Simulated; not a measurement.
# Pd10B4, a composed functional: a self-consistent calculation at fixed positions

Program: an electronic-structure code (development build), plane waves with its own PAW datasets. The cell is strained, with displaced atoms. It was generated, and needn't be a real material.

## Input

Lengths are in Å, energies in eV and positions fractional. Keys for the starting density, mixing and convergence are left out.

```yaml
crystal:
  lattice:
    - [0.00139, 5.060871, 0.025104]
    - [6.501142, -2.528642, -0.012502]
    - [0.681069, -0.027327, -5.54563]
  atoms:
    - { symbol: Pd, position: [0.527327, 0.98531, 0.750385] }
    - { symbol: Pd, position: [0.435085, 0.025612, 0.274497] }
    - { symbol: Pd, position: [0.801744, 0.426246, 0.701878] }
    - { symbol: Pd, position: [0.38924, 0.563001, 0.835861] }
    - { symbol: Pd, position: [0.191593, 0.584391, 0.316821] }
    - { symbol: Pd, position: [0.643028, 0.423285, 0.173128] }
    - { symbol: B, position: [0.455488, 0.233499, 0.969314] }
    - { symbol: B, position: [0.202087, 0.762241, 0.611428] }
    - { symbol: B, position: [0.561406, 0.794326, 0.08139] }
    - { symbol: B, position: [0.832381, 0.191175, 0.425852] }
    - { symbol: Pd, position: [0.169928, 0.170844, 0.584772] }
    - { symbol: Pd, position: [0.030864, 0.808158, 0.893475] }
    - { symbol: Pd, position: [0.802741, 0.802401, 0.427511] }
    - { symbol: Pd, position: [0.986394, 0.187775, 0.065807] }
kpoints:
  mp_grid: { grid: [4, 3, 3], shift: [0.0, 0.5, 0.0] }
magnetization:
  spin_polarized: false
scf:
  occupations: { method: fermi_dirac }
  lower_state_search: "off"
hamiltonian:
  pseudopotentials: { kind: paw }
  xc: { exchange: { rpw86: 0.2, pbe: 0.8 }, correlation: vwn5 }
basis:
  ecutwfc: 420
```

## Result

- Free energy: -70981.8908 eV per cell, -5070.1351 eV per atom (its zero depends on the PAW datasets)
- Energy extrapolated to zero smearing: -70981.8108 eV per cell
- Valence electrons: 192
- k-points at the start of the run: 19
- Spin: not polarised

Electrons near each atom are the smooth valence density's integral over a sphere (radii in Å: Pd 1.40, B 1.15). The spheres may overlap, only waves up to 11 Å⁻¹ are summed, and the values aren't ionic charges.

| Atom | Electrons |
|---|---|
| Pd 1 | 17.75 |
| Pd 2 | 17.68 |
| Pd 3 | 17.42 |
| Pd 4 | 17.52 |
| Pd 5 | 17.41 |
| Pd 6 | 17.69 |
| B 7 | 3.23 |
| B 8 | 3.21 |
| B 9 | 2.74 |
| B 10 | 2.97 |
| Pd 11 | 17.50 |
| Pd 12 | 17.59 |
| Pd 13 | 17.33 |
| Pd 14 | 17.38 |

Long-wave Fourier components of the smooth valence density, as its integral over the cell times exp(-iG·r), in electrons:

| h k l | d, Å | Re | Im |
|---|---|---|---|
| 0 1 0 | 6.453 | 1.28 | -0.09 |
| 0 0 1 | 5.545 | 1.42 | 4.67 |
| 1 0 0 | 4.714 | 0.26 | -1.59 |
| 1 -1 0 | 4.709 | -5.34 | -6.27 |
| 0 1 1 | 4.485 | -10.9 | -2.98 |
| 0 1 -1 | 3.973 | -3.42 | -5.09 |
| 1 -1 -1 | 3.688 | -2.00 | -0.95 |
| 1 0 1 | 3.656 | -0.43 | 2.17 |
| 1 0 -1 | 3.531 | -2.89 | -1.42 |
| 1 -1 1 | 3.498 | -2.66 | 2.68 |
| 1 1 0 | 3.281 | -0.07 | -6.49 |
| 1 -2 0 | 3.275 | -3.66 | -0.18 |
| 0 2 0 | 3.227 | 13.0 | -4.73 |
| 1 -2 -1 | 2.951 | -24.3 | 10.7 |

This state isn't known to be the ground state.
